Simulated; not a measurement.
# Lu2Si2Au2, a composed functional: a self-consistent calculation at fixed positions

Program: an electronic-structure code (development build), plane waves with its own PAW datasets. The cell is strained, with displaced atoms. It was generated, and needn't be a real material.

## Input

Lengths are in Å, energies in eV and positions fractional. Keys for the starting density, mixing and convergence are left out.

```yaml
crystal:
  lattice:
    - [2.080843, 3.595562, -0.025618]
    - [-2.087965, 3.599674, -0.038338]
    - [0.021317, -0.061882, 7.023936]
  atoms:
    - { symbol: Lu, position: [0.972244, 0.998104, 0.002314] }
    - { symbol: Lu, position: [0.951781, 0.039718, 0.411602] }
    - { symbol: Si, position: [0.365058, 0.318134, 0.294979] }
    - { symbol: Si, position: [0.331014, 0.447658, 0.707374] }
    - { symbol: Au, position: [0.630615, 0.738143, 0.259621] }
    - { symbol: Au, position: [0.610414, 0.657107, 0.817632] }
kpoints:
  mp_grid: { grid: [5, 5, 3], shift: [0.5, 0.0, 0.5] }
magnetization:
  spin_polarized: false
scf:
  occupations: { method: fermi_dirac }
  lower_state_search: "off"
hamiltonian:
  pseudopotentials: { kind: paw }
  xc: { exchange: rpw86, correlation: none }
basis:
  ecutwfc: 420
```

## Result

- Free energy: -56825.5715 eV per cell, -9470.9286 eV per atom (its zero depends on the PAW datasets)
- Energy extrapolated to zero smearing: -56825.5286 eV per cell
- Valence electrons: 96
- k-points at the start of the run: 38
- Spin: not polarised

Electrons near each atom are the smooth valence density's integral over a sphere (radii in Å: Lu 1.40, Si 1.40, Au 1.40). The spheres may overlap, only waves up to 11 Å⁻¹ are summed, and the values aren't ionic charges.

| Atom | Electrons |
|---|---|
| Lu 1 | 23.17 |
| Lu 2 | 23.59 |
| Si 3 | 4.53 |
| Si 4 | 4.59 |
| Au 5 | 18.58 |
| Au 6 | 18.48 |

Long-wave Fourier components of the smooth valence density, as the integral over the cell of the density times exp(-iG·r), in electrons:

| h k l | d, Å | Re | Im |
|---|---|---|---|
| 0 0 1 | 7.023 | 7.73 | -13.9 |
| 0 1 0 | 3.610 | 26.6 | 18.0 |
| 1 0 0 | 3.604 | 15.2 | 24.6 |
| 1 1 0 | 3.597 | 26.6 | -15.4 |
| 0 0 2 | 3.511 | 2.37 | 27.9 |
| 0 1 -1 | 3.229 | 1.11 | 23.5 |
| 1 1 -1 | 3.225 | -0.20 | -1.05 |
| 1 0 -1 | 3.211 | -4.76 | 11.2 |
| 1 0 1 | 3.202 | 5.02 | -7.41 |
| 0 1 1 | 3.192 | 0.62 | -7.48 |
| 1 1 1 | 3.179 | 5.10 | -4.52 |
| 1 1 -2 | 2.535 | 21.8 | 4.16 |
| 0 1 -2 | 2.535 | 30.5 | -24.8 |
| 1 0 -2 | 2.520 | 43.2 | -11.8 |

This state isn't known to be the ground state.
